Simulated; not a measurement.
# Y2Ge2K2S8, r2SCAN: a self-consistent calculation at fixed positions

Program: an electronic-structure code (development build), plane waves with its own PAW datasets. The cell is a known structure type with other elements put in, at an estimated volume, with no exact symmetry. It was generated, and needn't be a real material.

## Input

Lengths are in Å, energies in eV and positions fractional. Keys for the starting density, mixing and convergence are left out.

```yaml
crystal:
  lattice:
    - [6.39766361, 0.15888545, 0.05591651]
    - [0.16415017, 6.67703587, 0.06271275]
    - [-2.58743355, 0.01128715, 8.37077321]
  atoms:
    - { symbol: "Y", position: [0.229878, 0.467421, 0.551336] }
    - { symbol: "Y", position: [0.77854, 0.983938, 0.450259] }
    - { symbol: Ge, position: [0.784646, 0.521617, 0.681372] }
    - { symbol: Ge, position: [0.213297, 0.014991, 0.326123] }
    - { symbol: K, position: [0.276467, 0.504761, 0.069947] }
    - { symbol: K, position: [0.730307, 0.002093, 0.927598] }
    - { symbol: S, position: [0.5876, 0.516117, 0.844145] }
    - { symbol: S, position: [0.414027, 0.027667, 0.1495] }
    - { symbol: S, position: [0.033792, 0.759396, 0.715521] }
    - { symbol: S, position: [0.978893, 0.25624, 0.279895] }
    - { symbol: S, position: [0.998998, 0.235954, 0.708323] }
    - { symbol: S, position: [0.017856, 0.741599, 0.298462] }
    - { symbol: S, position: [0.557508, 0.581354, 0.42348] }
    - { symbol: S, position: [0.435352, 0.067061, 0.574319] }
kpoints:
  mp_grid: { grid: [3, 3, 2], shift: [0.5, 0.0, 0.0] }
magnetization:
  spin_polarized: false
scf:
  occupations: { method: fermi_dirac }
  lower_state_search: "off"
hamiltonian:
  pseudopotentials: { kind: paw }
  xc: r2scan
basis:
  ecutwfc: 500
```

## Result

- Free energy: -26676.7193 eV per cell, -1905.4799 eV per atom (its zero depends on the PAW datasets)
- Energy extrapolated to zero smearing: -26676.7193 eV per cell
- Valence electrons: 116
- k-points at the start of the run: 10
- Spin: not polarised

Electrons near each atom are the smooth valence density's integral over a sphere (radii in Å: Y 1.40, Ge 1.40, K 1.40, S 1.32). The spheres may overlap, only waves up to 11 Å⁻¹ are summed, and the values aren't ionic charges.

| Atom | Electrons |
|---|---|
| Y 1 | 8.71 |
| Y 2 | 8.70 |
| Ge 3 | 13.32 |
| Ge 4 | 13.46 |
| K 5 | 7.81 |
| K 6 | 7.80 |
| S 7 | 5.39 |
| S 8 | 5.30 |
| S 9 | 5.39 |
| S 10 | 5.50 |
| S 11 | 5.39 |
| S 12 | 5.42 |
| S 13 | 5.34 |
| S 14 | 5.40 |

Long-wave Fourier components of the smooth valence density, as the integral over the cell of the density times exp(-iG·r), in electrons:

| h k l | d, Å | Re | Im |
|---|---|---|---|
| 0 0 1 | 8.392 | -23.8 | 0.55 |
| 0 1 0 | 6.670 | 0.66 | -0.23 |
| 1 0 0 | 6.122 | 7.87 | -1.09 |
| 1 0 -1 | 5.803 | 15.8 | 0.94 |
| 0 1 1 | 5.268 | -1.70 | -23.1 |
| 0 1 -1 | 5.177 | 0.10 | 22.7 |
| 1 1 0 | 4.633 | -3.66 | -2.03 |
| 1 1 -1 | 4.462 | 4.56 | 11.0 |
| 1 -1 0 | 4.397 | 5.50 | -1.82 |
| 1 0 1 | 4.383 | -29.3 | 0.77 |
| 1 -1 -1 | 4.299 | -5.71 | 9.34 |
| 0 0 2 | 4.196 | -6.62 | 0.65 |
| 1 0 -2 | 4.045 | -10.7 | -1.37 |
| 1 1 1 | 3.744 | 2.34 | 4.79 |

This state isn't known to be the ground state.
